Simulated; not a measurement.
# Cr2O8V2, revPBE: a self-consistent calculation at fixed positions

Program: an electronic-structure code (development build), plane waves with its own PAW datasets. The cell is strained, with displaced atoms. It was generated, and needn't be a real material.

## Input

Lengths are in Å, energies in eV and positions fractional. Keys for the starting density, mixing and convergence are left out.

```yaml
crystal:
  lattice:
    - [2.77532692, 4.11910097, 0.01237387]
    - [2.7963099, -4.13333504, -0.00866502]
    - [-0.00398128, -0.01532035, -6.00970278]
  atoms:
    - { symbol: Cr, position: [0.01025033, 0.01207225, 0.99562335] }
    - { symbol: Cr, position: [0.00420681, 0.02369424, 0.49031043] }
    - { symbol: O, position: [0.22250792, 0.7414144, 0.97196735] }
    - { symbol: O, position: [0.75421185, 0.23796258, 0.47053895] }
    - { symbol: O, position: [0.76610216, 0.26824453, 0.02090668] }
    - { symbol: O, position: [0.24215931, 0.7638445, 0.52286328] }
    - { symbol: O, position: [0.71980509, 0.76963032, 0.73670606] }
    - { symbol: O, position: [0.27896284, 0.23990688, 0.24923111] }
    - { symbol: O, position: [0.77283528, 0.72508611, 0.25215175] }
    - { symbol: O, position: [0.20850298, 0.26853162, 0.75298485] }
    - { symbol: V, position: [0.36127135, 0.63624075, 0.74962134] }
    - { symbol: V, position: [0.66420561, 0.35723837, 0.25385487] }
kpoints:
  mp_grid: { grid: [4, 4, 3], shift: [0.5, 0.5, 0.5] }
magnetization:
  spin_polarized: false
scf:
  occupations: { method: fermi_dirac }
  lower_state_search: "off"
hamiltonian:
  pseudopotentials: { kind: paw }
  xc: revpbe
basis:
  ecutwfc: 420
```

## Result

- Free energy: -17144.9671 eV per cell, -1428.7473 eV per atom (its zero depends on the PAW datasets)
- Energy extrapolated to zero smearing: -17144.7451 eV per cell
- Valence electrons: 102
- k-points at the start of the run: 24
- Spin: not polarised

Electrons near each atom are the smooth valence density's integral over a sphere (radii in Å: Cr 1.40, O 0.95, V 1.40). The spheres may overlap, only waves up to 11 Å⁻¹ are summed, and the values aren't ionic charges.

| Atom | Electrons |
|---|---|
| Cr 1 | 13.58 |
| Cr 2 | 13.74 |
| O 3 | 5.72 |
| O 4 | 5.89 |
| O 5 | 5.78 |
| O 6 | 5.69 |
| O 7 | 5.79 |
| O 8 | 5.72 |
| O 9 | 5.75 |
| O 10 | 5.81 |
| V 11 | 15.21 |
| V 12 | 15.66 |

Long-wave Fourier components of the smooth valence density, as its integral over the cell times exp(-iG·r), in electrons:

| h k l | d, Å | Re | Im |
|---|---|---|---|
| 0 0 1 | 6.010 | -0.67 | -0.42 |
| 0 1 0 | 4.629 | 8.92 | -2.78 |
| 1 0 0 | 4.607 | 12.8 | 0.06 |
| 1 -1 0 | 4.126 | 15.6 | 1.78 |
| 0 1 1 | 3.670 | -18.8 | 0.13 |
| 0 1 -1 | 3.664 | 16.0 | 0.36 |
| 1 0 -1 | 3.663 | -16.9 | -0.13 |
| 1 0 1 | 3.649 | 19.2 | -1.93 |
| 1 -1 -1 | 3.410 | 22.3 | -2.58 |
| 1 -1 1 | 3.393 | -22.6 | -0.35 |
| 0 0 2 | 3.005 | 1.06 | 2.22 |
| 1 1 0 | 2.786 | 32.6 | -4.12 |
| 1 1 -1 | 2.529 | 0.09 | 0.55 |
| 1 1 1 | 2.526 | -0.12 | 0.07 |

This state isn't known to be the ground state.
